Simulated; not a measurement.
# Zn16Se15, r2SCAN: a self-consistent calculation at fixed positions

Program: an electronic-structure code (development build), plane waves with its own PAW datasets. The cell is a crystal's, with a point defect. It was generated, and needn't be a real material.

## Input

Lengths are in Å, energies in eV and positions fractional. Keys for the starting density, mixing and convergence are left out.

```yaml
crystal:
  lattice:
    - [-5.67546979, 5.67546979, 5.67546979]
    - [5.67546979, -5.67546979, 5.67546979]
    - [5.67546979, 5.67546979, -5.67546979]
  atoms:
    - { symbol: Zn, position: [0.0, 0.0, 0.008698336], spin: 0.25 }
    - { symbol: Zn, position: [0.0, 0.258698336, 0.75], spin: 0.25 }
    - { symbol: Zn, position: [0.0, 0.5, 0.5] }
    - { symbol: Zn, position: [0.0, 0.75, 0.25] }
    - { symbol: Zn, position: [0.258698336, 0.0, 0.75], spin: 0.25 }
    - { symbol: Zn, position: [0.25, 0.25, 0.5] }
    - { symbol: Zn, position: [0.25, 0.5, 0.25] }
    - { symbol: Zn, position: [0.25, 0.75, 0.0] }
    - { symbol: Zn, position: [0.5, 0.0, 0.5] }
    - { symbol: Zn, position: [0.5, 0.25, 0.25] }
    - { symbol: Zn, position: [0.5, 0.5, 0.0] }
    - { symbol: Zn, position: [0.5, 0.75, 0.75] }
    - { symbol: Zn, position: [0.75, 0.0, 0.25] }
    - { symbol: Zn, position: [0.75, 0.25, 0.0] }
    - { symbol: Zn, position: [0.75, 0.5, 0.75] }
    - { symbol: Zn, position: [0.741301664, 0.741301664, 0.491301664], spin: 0.25 }
    - { symbol: Se, position: [0.25, 0.25, 0.25] }
    - { symbol: Se, position: [0.25, 0.5, 0.0] }
    - { symbol: Se, position: [0.25, 0.75, 0.75] }
    - { symbol: Se, position: [0.25, 0.0, 0.5] }
    - { symbol: Se, position: [0.5, 0.25, 0.0] }
    - { symbol: Se, position: [0.5, 0.5, 0.75] }
    - { symbol: Se, position: [0.5, 0.75, 0.5] }
    - { symbol: Se, position: [0.5, 0.0, 0.25] }
    - { symbol: Se, position: [0.75, 0.25, 0.75] }
    - { symbol: Se, position: [0.75, 0.5, 0.5] }
    - { symbol: Se, position: [0.75, 0.75, 0.25] }
    - { symbol: Se, position: [0.75, 0.0, 0.0] }
    - { symbol: Se, position: [0.0, 0.25, 0.5] }
    - { symbol: Se, position: [0.0, 0.5, 0.25] }
    - { symbol: Se, position: [0.0, 0.75, 0.0] }
kpoints:
  mp_grid: { grid: [3, 3, 3], shift: [0.5, 0.5, 0.5] }
magnetization:
  spin_polarized: true
scf:
  occupations: { method: gaussian, width: 0.0295 }
hamiltonian:
  pseudopotentials: { kind: paw }
  xc: r2scan
basis:
  ecutwfc: 500
total_charge: 1
```

## Result

- Free energy: -135412.6021 eV per cell, -4368.1485 eV per atom (its zero depends on the PAW datasets)
- Energy extrapolated to zero smearing: -135412.6021 eV per cell
- Valence electrons: 431
- k-points at the start of the run: 4
- Spin: collinear

Electrons near each atom are the smooth valence density's integral over a sphere (radii in Å: Zn 1.40, Se 1.40). The spheres may overlap, only waves up to 11 Å⁻¹ are summed, and the values aren't ionic charges. The spin moments are the program's own, from other spheres that don't overlap.

| Atom | Electrons | Spin moment, μB |
|---|---|---|
| Zn 1 | 11.10 | 0.03 |
| Zn 2 | 11.10 | 0.03 |
| Zn 3 | 11.22 | 0.00 |
| Zn 4 | 11.22 | 0.00 |
| Zn 5 | 11.10 | 0.03 |
| Zn 6 | 11.22 | 0.00 |
| Zn 7 | 11.22 | 0.00 |
| Zn 8 | 11.22 | 0.00 |
| Zn 9 | 11.22 | 0.00 |
| Zn 10 | 11.22 | 0.00 |
| Zn 11 | 11.22 | 0.00 |
| Zn 12 | 11.22 | 0.00 |
| Zn 13 | 11.22 | 0.00 |
| Zn 14 | 11.22 | 0.00 |
| Zn 15 | 11.22 | 0.00 |
| Zn 16 | 11.10 | 0.03 |
| Se 17 | 15.12 | 0.01 |
| Se 18 | 15.12 | 0.01 |
| Se 19 | 15.12 | 0.01 |
| Se 20 | 15.12 | 0.01 |
| Se 21 | 15.12 | 0.01 |
| Se 22 | 15.12 | 0.01 |
| Se 23 | 15.12 | 0.01 |
| Se 24 | 15.12 | 0.01 |
| Se 25 | 15.12 | 0.01 |
| Se 26 | 15.12 | 0.01 |
| Se 27 | 15.12 | 0.01 |
| Se 28 | 15.12 | 0.01 |
| Se 29 | 15.12 | 0.01 |
| Se 30 | 15.12 | 0.01 |
| Se 31 | 15.12 | 0.01 |

Long-wave Fourier components of the smooth valence density, as its integral over the cell times exp(-iG·r), in electrons:

| h k l | d, Å | Re | Im |
|---|---|---|---|
| 0 0 1 | 8.026 | 0.00 | -16.3 |
| 0 1 0 | 8.026 | -16.3 | 0.00 |
| 0 1 -1 | 8.026 | 0.00 | 16.3 |
| 1 0 0 | 8.026 | -16.3 | 0.00 |
| 1 0 -1 | 8.026 | 0.00 | 16.3 |
| 1 -1 0 | 8.026 | -16.3 | 0.00 |
| 1 1 -1 | 5.676 | 0.00 | 16.5 |
| 1 -1 1 | 5.676 | 0.00 | -16.5 |
| 1 -1 -1 | 5.676 | 0.00 | 16.5 |
| 0 1 1 | 4.634 | 1.02 | -14.5 |
| 0 1 -2 | 4.634 | 14.5 | 1.02 |
| 0 2 -1 | 4.634 | 1.02 | 14.5 |
| 1 0 1 | 4.634 | 1.02 | -14.5 |
| 1 0 -2 | 4.634 | 14.5 | 1.02 |

This state isn't known to be the ground state.
